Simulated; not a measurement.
# Er2Br2O4H4, a composed functional: a self-consistent calculation at fixed positions

Program: an electronic-structure code (development build), plane waves with its own PAW datasets. The cell is a known structure type with other elements put in, then strained and with its atoms displaced. It was generated, and needn't be a real material.

## Input

Lengths are in Å, energies in eV and positions fractional. Keys for the starting density, mixing and convergence are left out.

```yaml
crystal:
  lattice:
    - [6.24459, 0.03789, 0.006319]
    - [0.021915, 3.605708, 0.032659]
    - [-1.850686, 0.046245, 6.214273]
  atoms:
    - { symbol: Er, position: [0.288697, 0.248201, 0.114081] }
    - { symbol: Er, position: [0.714454, 0.761155, 0.892129] }
    - { symbol: Br, position: [0.228766, 0.762661, 0.42371] }
    - { symbol: Br, position: [0.769376, 0.238892, 0.574466] }
    - { symbol: O, position: [0.113534, 0.748011, 0.915754] }
    - { symbol: O, position: [0.894036, 0.269182, 0.082736] }
    - { symbol: H, position: [0.129279, 0.75162, 0.772487] }
    - { symbol: H, position: [0.869453, 0.249545, 0.226393] }
    - { symbol: O, position: [0.546575, 0.766141, 0.163488] }
    - { symbol: O, position: [0.454413, 0.245248, 0.832369] }
    - { symbol: H, position: [0.66256, 0.750528, 0.29779] }
    - { symbol: H, position: [0.344067, 0.23095, 0.705626] }
kpoints:
  mp_grid: { grid: [3, 5, 3], shift: [0.0, 0.5, 0.0] }
magnetization:
  spin_polarized: false
scf:
  occupations: { method: fermi_dirac }
  lower_state_search: "off"
hamiltonian:
  pseudopotentials: { kind: paw }
  xc: { exchange: { rpbe: 0.59, pbe: 0.41 }, correlation: pbe }
basis:
  ecutwfc: 420
```

## Result

- Free energy: -32107.1469 eV per cell, -2675.5956 eV per atom (its zero depends on the PAW datasets)
- Energy extrapolated to zero smearing: -32106.5144 eV per cell
- Valence electrons: 86
- k-points at the start of the run: 23
- Spin: not polarised

Electrons near each atom are the smooth valence density's integral over a sphere (radii in Å: Er 1.40, Br 1.40, O 0.95, H 0.66). The spheres may overlap, only waves up to 11 Å⁻¹ are summed, and the values aren't ionic charges.

| Atom | Electrons |
|---|---|
| Er 1 | 20.01 |
| Er 2 | 20.02 |
| Br 3 | 6.20 |
| Br 4 | 6.19 |
| O 5 | 5.90 |
| O 6 | 5.88 |
| H 7 | 1.08 |
| H 8 | 1.01 |
| O 9 | 5.90 |
| O 10 | 5.94 |
| H 11 | 1.08 |
| H 12 | 1.22 |

Long-wave Fourier components of the smooth valence density, as its integral over the cell times exp(-iG·r), in electrons:

| h k l | d, Å | Re | Im |
|---|---|---|---|
| 0 0 1 | 6.215 | 34.9 | -0.50 |
| 1 0 0 | 5.986 | -9.34 | -0.07 |
| 1 0 -1 | 5.097 | 13.9 | 0.19 |
| 1 0 1 | 3.804 | -21.3 | 0.47 |
| 0 1 0 | 3.605 | 1.96 | -0.03 |
| 1 0 -2 | 3.149 | 23.2 | 0.83 |
| 0 1 1 | 3.143 | -12.6 | 1.01 |
| 1 1 0 | 3.111 | -20.8 | 0.84 |
| 0 0 2 | 3.108 | 6.98 | -0.20 |
| 0 1 -1 | 3.094 | 13.1 | -0.11 |
| 1 -1 0 | 3.066 | 18.1 | 0.28 |
| 2 0 -1 | 3.058 | -17.5 | 0.00 |
| 2 0 0 | 2.993 | -22.5 | 0.34 |
| 1 -1 -1 | 2.944 | 14.7 | 0.73 |

This state isn't known to be the ground state.
